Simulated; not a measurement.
# F6BBa, LDA: a self-consistent calculation at fixed positions

Program: an electronic-structure code (development build), plane waves with its own PAW datasets. The cell is a known structure type with other elements put in, at an estimated volume. It was generated, and needn't be a real material.

## Input

Lengths are in Å, energies in eV and positions fractional. Keys for the starting density, mixing and convergence are left out.

```yaml
crystal:
  lattice:
    - [3.471875, 2.004492, 2.258559]
    - [-3.471875, 2.004492, 2.258559]
    - [0.0, -4.008974, 2.258559]
  atoms:
    - { symbol: F, position: [0.2515, 0.9227, 0.2515] }
    - { symbol: F, position: [0.2515, 0.2515, 0.9227] }
    - { symbol: F, position: [0.9227, 0.2515, 0.2515] }
    - { symbol: F, position: [0.7485, 0.0773, 0.7485] }
    - { symbol: F, position: [0.0773, 0.7485, 0.7485] }
    - { symbol: F, position: [0.7485, 0.7485, 0.0773] }
    - { symbol: B, position: [0.0, 0.0, 0.0] }
    - { symbol: Ba, position: [0.5, 0.5, 0.5] }
kpoints:
  mp_grid: { grid: [4, 4, 4], shift: [0.5, 0.5, 0.5] }
magnetization:
  spin_polarized: false
scf:
  occupations: { method: fermi_dirac }
  lower_state_search: "off"
hamiltonian:
  pseudopotentials: { kind: paw }
  xc: lda
basis:
  ecutwfc: 420
```

## Result

- Free energy: -10696.2707 eV per cell, -1337.0338 eV per atom (its zero depends on the PAW datasets)
- Energy extrapolated to zero smearing: -10696.1726 eV per cell
- Valence electrons: 55
- k-points at the start of the run: 10
- Spin: not polarised

Electrons near each atom are the smooth valence density's integral over a sphere (radii in Å: F 0.96, B 1.15, Ba 1.40). The spheres may overlap, only waves up to 11 Å⁻¹ are summed, and the values aren't ionic charges.

| Atom | Electrons |
|---|---|
| F 1 | 6.67 |
| F 2 | 6.67 |
| F 3 | 6.67 |
| F 4 | 6.67 |
| F 5 | 6.67 |
| F 6 | 6.67 |
| B 7 | 3.85 |
| Ba 8 | 7.35 |

Long-wave Fourier components of the smooth valence density, as its integral over the cell times exp(-iG·r), in electrons:

| h k l | d, Å | Re | Im |
|---|---|---|---|
| 1 0 0 | 4.498 | 6.76 | 0.00 |
| 0 0 1 | 4.498 | 6.76 | 0.00 |
| 0 1 0 | 4.498 | 6.76 | 0.00 |
| 1 0 -1 | 3.472 | 6.20 | 0.00 |
| 0 1 -1 | 3.472 | 6.20 | 0.00 |
| 1 -1 0 | 3.472 | 6.20 | 0.00 |
| 1 1 0 | 2.952 | 3.41 | 0.00 |
| 0 1 1 | 2.952 | 3.41 | 0.00 |
| 1 0 1 | 2.952 | 3.41 | 0.00 |
| 1 1 -1 | 2.748 | 7.14 | 0.00 |
| 1 -1 1 | 2.748 | 7.14 | 0.00 |
| 1 -1 -1 | 2.748 | 7.14 | 0.00 |
| 1 1 1 | 2.259 | -25.0 | 0.00 |
| 2 0 0 | 2.249 | -10.6 | 0.00 |

This state isn't known to be the ground state.
